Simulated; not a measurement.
# Er2Cl6, PBE: a self-consistent calculation at fixed positions

Program: an electronic-structure code (development build), plane waves with its own PAW datasets. The cell is strained, with displaced atoms. It was generated, and needn't be a real material.

## Input

Lengths are in Å, energies in eV and positions fractional. Keys for the starting density, mixing and convergence are left out.

```yaml
crystal:
  lattice:
    - [3.320336, 5.69619, 0.023732]
    - [3.215332, -5.635364, -0.052597]
    - [2.185424, -0.018267, -5.670701]
  atoms:
    - { symbol: Er, position: [0.185844, 0.85136, 0.965198] }
    - { symbol: Er, position: [0.871078, 0.20205, 0.965001] }
    - { symbol: Cl, position: [0.266927, 0.258633, 0.749454] }
    - { symbol: Cl, position: [0.761268, 0.754012, 0.263643] }
    - { symbol: Cl, position: [0.43922, 0.067963, 0.23726] }
    - { symbol: Cl, position: [0.98429, 0.606758, 0.738498] }
    - { symbol: Cl, position: [0.604565, 0.948169, 0.736885] }
    - { symbol: Cl, position: [0.074569, 0.42596, 0.232138] }
kpoints:
  mp_grid: { grid: [4, 4, 3], shift: [0.5, 0.5, 0.0] }
magnetization:
  spin_polarized: false
scf:
  occupations: { method: fermi_dirac }
  lower_state_search: "off"
hamiltonian:
  pseudopotentials: { kind: paw }
  xc: pbe
basis:
  ecutwfc: 420
```

## Result

- Free energy: -30663.7855 eV per cell, -3832.9732 eV per atom (its zero depends on the PAW datasets)
- Energy extrapolated to zero smearing: -30663.1838 eV per cell
- Valence electrons: 86
- k-points at the start of the run: 24
- Spin: not polarised

Electrons near each atom are the smooth valence density's integral over a sphere (radii in Å: Er 1.40, Cl 1.28). The spheres may overlap, only waves up to 11 Å⁻¹ are summed, and the values aren't ionic charges.

| Atom | Electrons |
|---|---|
| Er 1 | 20.15 |
| Er 2 | 20.13 |
| Cl 3 | 6.31 |
| Cl 4 | 6.18 |
| Cl 5 | 6.23 |
| Cl 6 | 6.39 |
| Cl 7 | 6.27 |
| Cl 8 | 6.27 |

Long-wave Fourier components of the smooth valence density, as its integral over the cell times exp(-iG·r), in electrons:

| h k l | d, Å | Re | Im |
|---|---|---|---|
| 1 -1 0 | 5.665 | -22.0 | 0.91 |
| 0 0 1 | 5.661 | 36.7 | 8.15 |
| 1 0 0 | 5.412 | 20.9 | -4.26 |
| 0 1 0 | 5.313 | 17.4 | -2.34 |
| 1 0 1 | 4.732 | 22.2 | -0.05 |
| 0 1 1 | 4.709 | 16.9 | -0.06 |
| 1 -1 -1 | 4.032 | -16.6 | 3.89 |
| 1 -1 1 | 3.977 | -17.2 | -3.33 |
| 1 0 -1 | 3.409 | 14.0 | -7.89 |
| 0 1 -1 | 3.368 | 11.9 | -6.53 |
| 2 -1 0 | 3.241 | -31.8 | 6.30 |
| 1 1 1 | 3.212 | 26.4 | -3.29 |
| 1 -2 0 | 3.178 | -30.7 | -4.55 |
| 2 -1 1 | 3.064 | -8.76 | -4.30 |

This state isn't known to be the ground state.
